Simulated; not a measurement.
# BiRb5, PBE: a self-consistent calculation at fixed positions

Program: an electronic-structure code (development build), plane waves with its own PAW datasets. The cell is a known structure type with other elements put in, at an estimated volume. It was generated, and needn't be a real material.

## Input

Lengths are in Å, energies in eV and positions fractional. Keys for the starting density, mixing and convergence are left out.

```yaml
crystal:
  lattice:
    - [0.0, 0.0, 6.057953]
    - [4.618652, -4.618652, 3.028976]
    - [4.618652, 4.618652, -3.028976]
  atoms:
    - { symbol: Bi, position: [0.0, 0.0, 0.0] }
    - { symbol: Rb, position: [0.5, 0.0, 0.0] }
    - { symbol: Rb, position: [0.095, 0.1909, 0.3809] }
    - { symbol: Rb, position: [0.2859, 0.6191, 0.1909] }
    - { symbol: Rb, position: [0.905, 0.8091, 0.6191] }
    - { symbol: Rb, position: [0.7141, 0.3809, 0.8091] }
kpoints:
  mp_grid: { grid: [4, 3, 3], shift: [0.0, 0.5, 0.5] }
magnetization:
  spin_polarized: false
scf:
  occupations: { method: fermi_dirac }
  lower_state_search: "off"
hamiltonian:
  pseudopotentials: { kind: paw }
  xc: pbe
basis:
  ecutwfc: 420
```

## Result

- Free energy: -28728.0675 eV per cell, -4788.0112 eV per atom (its zero depends on the PAW datasets)
- Energy extrapolated to zero smearing: -28728.0319 eV per cell
- Valence electrons: 60
- k-points at the start of the run: 19
- Spin: not polarised

Electrons near each atom are the smooth valence density's integral over a sphere (radii in Å: Bi 1.40, Rb 1.40). The spheres may overlap, only waves up to 11 Å⁻¹ are summed, and the values aren't ionic charges.

| Atom | Electrons |
|---|---|
| Bi 1 | 13.36 |
| Rb 2 | 7.57 |
| Rb 3 | 7.57 |
| Rb 4 | 7.57 |
| Rb 5 | 7.57 |
| Rb 6 | 7.57 |

Long-wave Fourier components of the smooth valence density, as its integral over the cell times exp(-iG·r), in electrons:

| h k l | d, Å | Re | Im |
|---|---|---|---|
| 0 0 1 | 6.532 | 15.1 | 0.00 |
| 0 1 0 | 6.532 | 15.1 | 0.00 |
| 1 0 0 | 5.066 | 13.3 | 0.00 |
| 1 0 -1 | 5.066 | 13.3 | 0.00 |
| 1 1 0 | 5.066 | 13.3 | 0.00 |
| 1 1 -1 | 5.066 | 13.3 | 0.00 |
| 0 1 -1 | 4.619 | 11.2 | 0.00 |
| 0 1 1 | 4.619 | 11.2 | 0.00 |
| 1 0 1 | 3.413 | -14.8 | 0.00 |
| 1 1 1 | 3.413 | 7.47 | 0.00 |
| 1 1 -2 | 3.413 | -14.8 | 0.00 |
| 1 -1 0 | 3.413 | 7.47 | 0.00 |
| 1 0 -2 | 3.413 | 7.46 | 0.00 |
| 1 2 -1 | 3.413 | 7.46 | 0.00 |

This state isn't known to be the ground state.
